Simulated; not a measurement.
# Ir3Zr, PBE: a self-consistent calculation at fixed positions

Program: an electronic-structure code (development build), plane waves with its own PAW datasets. The cell is a known structure type with other elements put in, then strained and with its atoms displaced. It was generated, and needn't be a real material.

## Input

Lengths are in Å, energies in eV and positions fractional. Keys for the starting density, mixing and convergence are left out.

```yaml
crystal:
  lattice:
    - [3.946007, -0.013933, -0.002891]
    - [-0.013933, 3.942559, 0.000859]
    - [-0.002891, 0.000859, 3.929093]
  atoms:
    - { symbol: Ir, position: [0.008734, 0.492671, 0.494148] }
    - { symbol: Ir, position: [0.505463, 0.989148, 0.490236] }
    - { symbol: Ir, position: [0.481016, 0.492535, 0.970237] }
    - { symbol: Zr, position: [0.005011, 0.975, 0.005944] }
kpoints:
  mp_grid: { grid: [5, 5, 5], shift: [0.5, 0.0, 0.0] }
magnetization:
  spin_polarized: false
scf:
  occupations: { method: fermi_dirac }
  lower_state_search: "off"
hamiltonian:
  pseudopotentials: { kind: paw }
  xc: pbe
basis:
  ecutwfc: 420
```

## Result

- Free energy: -39992.5487 eV per cell, -9998.1372 eV per atom (its zero depends on the PAW datasets)
- Energy extrapolated to zero smearing: -39992.4985 eV per cell
- Valence electrons: 63
- k-points at the start of the run: 63
- Spin: not polarised

Electrons near each atom are the smooth valence density's integral over a sphere (radii in Å: Ir 1.40, Zr 1.40). The spheres may overlap, only waves up to 11 Å⁻¹ are summed, and the values aren't ionic charges.

| Atom | Electrons |
|---|---|
| Ir 1 | 16.18 |
| Ir 2 | 16.17 |
| Ir 3 | 16.18 |
| Zr 4 | 10.45 |

Long-wave Fourier components of the smooth valence density, as its integral over the cell times exp(-iG·r), in electrons:

| h k l | d, Å | Re | Im |
|---|---|---|---|
| 1 0 0 | 3.946 | -4.48 | -1.98 |
| 0 1 0 | 3.942 | -4.64 | 0.93 |
| 0 0 1 | 3.929 | -4.73 | 0.78 |
| 1 -1 0 | 2.799 | -3.84 | 1.52 |
| 1 0 -1 | 2.786 | -3.78 | 0.61 |
| 0 1 1 | 2.784 | -3.53 | -1.91 |
| 0 1 -1 | 2.782 | -3.80 | 2.37 |
| 1 0 1 | 2.782 | -3.37 | -2.75 |
| 1 1 0 | 2.779 | -3.95 | 1.98 |
| 1 -1 -1 | 2.281 | 24.9 | -3.52 |
| 1 -1 1 | 2.278 | 24.7 | 0.17 |
| 1 1 -1 | 2.270 | 24.9 | -0.02 |
| 1 1 1 | 2.268 | 24.4 | 3.62 |
| 2 0 0 | 1.973 | 19.4 | 0.12 |

This state isn't known to be the ground state.
